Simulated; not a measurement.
# Ga2Rh2, a composed functional: a self-consistent calculation at fixed positions

Program: an electronic-structure code (development build), plane waves with its own PAW datasets. The cell is a slab in vacuum. It was generated, and needn't be a real material.

## Input

Lengths are in Å, energies in eV and positions fractional. Keys for the starting density, mixing and convergence are left out.

```yaml
crystal:
  lattice:
    - [3.089475, 0.0, 0.0]
    - [-0.001045, -3.095808, 0.0]
    - [0.0, 0.0, 21.71183874]
  atoms:
    - { symbol: Ga, position: [0.004893, 0.000613, 0.46706979] }
    - { symbol: Ga, position: [0.992928, 0.991867, 0.60850852] }
    - { symbol: Rh, position: [0.50736, 0.496153, 0.39149149] }
    - { symbol: Rh, position: [0.486118, 0.494385, 0.53407765] }
kpoints:
  mp_grid: { grid: [6, 6, 1], shift: [0.5, 0.5, 0.0] }
magnetization:
  spin_polarized: false
scf:
  occupations: { method: fermi_dirac }
  lower_state_search: "off"
hamiltonian:
  pseudopotentials: { kind: paw }
  xc:
    exchange: { pbe: { weight: 1.0, kappa: 0.704, mu: 0.1297 } }
    correlation: { pbe: { weight: 1.0, beta: 0.0375 } }
efield:
  axis: 3
  dipole_correction: true
basis:
  ecutwfc: 420
```

## Result

- Free energy: -20190.8940 eV per cell, -5047.7235 eV per atom (its zero depends on the PAW datasets)
- Energy extrapolated to zero smearing: -20190.8150 eV per cell
- Valence electrons: 60
- k-points at the start of the run: 18
- Spin: not polarised

Electrons near each atom are the smooth valence density's integral over a sphere (radii in Å: Ga 1.40, Rh 1.40). The spheres may overlap, only waves up to 11 Å⁻¹ are summed, and the values aren't ionic charges.

| Atom | Electrons |
|---|---|
| Ga 1 | 12.20 |
| Ga 2 | 11.87 |
| Rh 3 | 15.87 |
| Rh 4 | 16.25 |

Long-wave Fourier components of the smooth valence density, as the integral over the cell of the density times exp(-iG·r), in electrons:

| h k l | d, Å | Re | Im |
|---|---|---|---|
| 0 0 1 | 21.712 | -52.1 | -1.57 |
| 0 0 2 | 10.856 | 32.3 | 2.00 |
| 0 0 3 | 7.237 | -9.68 | -0.85 |
| 0 0 4 | 5.428 | -6.50 | -1.31 |
| 0 0 5 | 4.342 | 11.4 | 3.34 |
| 0 0 6 | 3.619 | -6.40 | -4.21 |
| 0 0 7 | 3.102 | -3.00 | 3.64 |
| 0 1 0 | 3.096 | -3.54 | -0.22 |
| 1 0 0 | 3.090 | -3.48 | -0.34 |
| 0 1 1 | 3.065 | 2.66 | 8.59 |
| 0 1 -1 | 3.065 | 3.43 | -8.08 |
| 1 0 1 | 3.059 | 3.20 | 8.83 |
| 1 0 -1 | 3.059 | 2.79 | -7.82 |
| 0 1 2 | 2.977 | -1.25 | -11.4 |

This state isn't known to be the ground state.
